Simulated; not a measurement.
# H4Sn4Ga4Ca4, PBE: a self-consistent calculation at fixed positions

Program: an electronic-structure code (development build), plane waves with its own PAW datasets. The cell is strained, with displaced atoms. It was generated, and needn't be a real material.

## Input

Lengths are in Å, energies in eV and positions fractional. Keys for the starting density, mixing and convergence are left out.

```yaml
crystal:
  lattice:
    - [4.414458, 0.144174, -5.027886]
    - [-4.412894, 7.515891, -0.219046]
    - [2.249917, 3.639772, 4.955353]
  atoms:
    - { symbol: H, position: [0.349691, 0.508748, 0.265521] }
    - { symbol: H, position: [0.31903, 0.995975, 0.29215] }
    - { symbol: H, position: [0.852123, 0.260257, 0.796602] }
    - { symbol: H, position: [0.825268, 0.754818, 0.825292] }
    - { symbol: Sn, position: [0.440561, 0.866311, 0.914386] }
    - { symbol: Sn, position: [0.446956, 0.407089, 0.888173] }
    - { symbol: Sn, position: [0.976813, 0.114646, 0.418173] }
    - { symbol: Sn, position: [0.960776, 0.614694, 0.385972] }
    - { symbol: Ga, position: [0.05183, 0.352477, 0.683525] }
    - { symbol: Ga, position: [0.0087, 0.84451, 0.604542] }
    - { symbol: Ga, position: [0.519827, 0.605711, 0.148739] }
    - { symbol: Ga, position: [0.490711, 0.12062, 0.132214] }
    - { symbol: Ca, position: [0.013364, 0.040884, 0.008817] }
    - { symbol: Ca, position: [0.999584, 0.475974, 0.014397] }
    - { symbol: Ca, position: [0.505179, 0.739869, 0.560256] }
    - { symbol: Ca, position: [0.499552, 0.251016, 0.509436] }
kpoints:
  mp_grid: { grid: [3, 3, 3], shift: [0.5, 0.5, 0.5] }
magnetization:
  spin_polarized: false
scf:
  occupations: { method: fermi_dirac }
  lower_state_search: "off"
hamiltonian:
  pseudopotentials: { kind: paw }
  xc: pbe
basis:
  ecutwfc: 420
```

## Result

- Free energy: -46562.9505 eV per cell, -2910.1844 eV per atom (its zero depends on the PAW datasets)
- Energy extrapolated to zero smearing: -46562.9298 eV per cell
- Valence electrons: 152
- k-points at the start of the run: 14
- Spin: not polarised

Electrons near each atom are the smooth valence density's integral over a sphere (radii in Å: H 0.66, Sn 1.40, Ga 1.40, Ca 1.40). The spheres may overlap, only waves up to 11 Å⁻¹ are summed, and the values aren't ionic charges.

| Atom | Electrons |
|---|---|
| H 1 | 0.73 |
| H 2 | 0.64 |
| H 3 | 0.69 |
| H 4 | 0.60 |
| Sn 5 | 12.36 |
| Sn 6 | 12.50 |
| Sn 7 | 12.41 |
| Sn 8 | 12.35 |
| Ga 9 | 12.33 |
| Ga 10 | 12.13 |
| Ga 11 | 12.43 |
| Ga 12 | 12.07 |
| Ca 13 | 8.42 |
| Ca 14 | 8.40 |
| Ca 15 | 8.43 |
| Ca 16 | 8.35 |

Long-wave Fourier components of the smooth valence density, as its integral over the cell times exp(-iG·r), in electrons:

| h k l | d, Å | Re | Im |
|---|---|---|---|
| 0 1 0 | 8.143 | -4.19 | -1.54 |
| 1 0 0 | 6.158 | 0.53 | -7.71 |
| 0 0 1 | 6.044 | 1.74 | 2.17 |
| 1 -1 0 | 5.543 | 7.06 | 2.86 |
| 0 1 1 | 5.426 | -2.75 | -5.92 |
| 1 -1 -1 | 5.196 | 5.33 | 4.91 |
| 1 0 -1 | 5.041 | -40.2 | -13.6 |
| 1 1 0 | 4.456 | -0.87 | -4.53 |
| 0 1 -1 | 4.430 | -4.08 | -1.87 |
| 0 2 0 | 4.071 | 0.62 | -3.66 |
| 1 -2 -1 | 3.926 | -3.25 | 5.24 |
| 1 0 1 | 3.831 | -21.8 | 0.25 |
| 1 -2 0 | 3.810 | -0.35 | -3.96 |
| 0 2 1 | 3.760 | -22.3 | -7.39 |

This state isn't known to be the ground state.
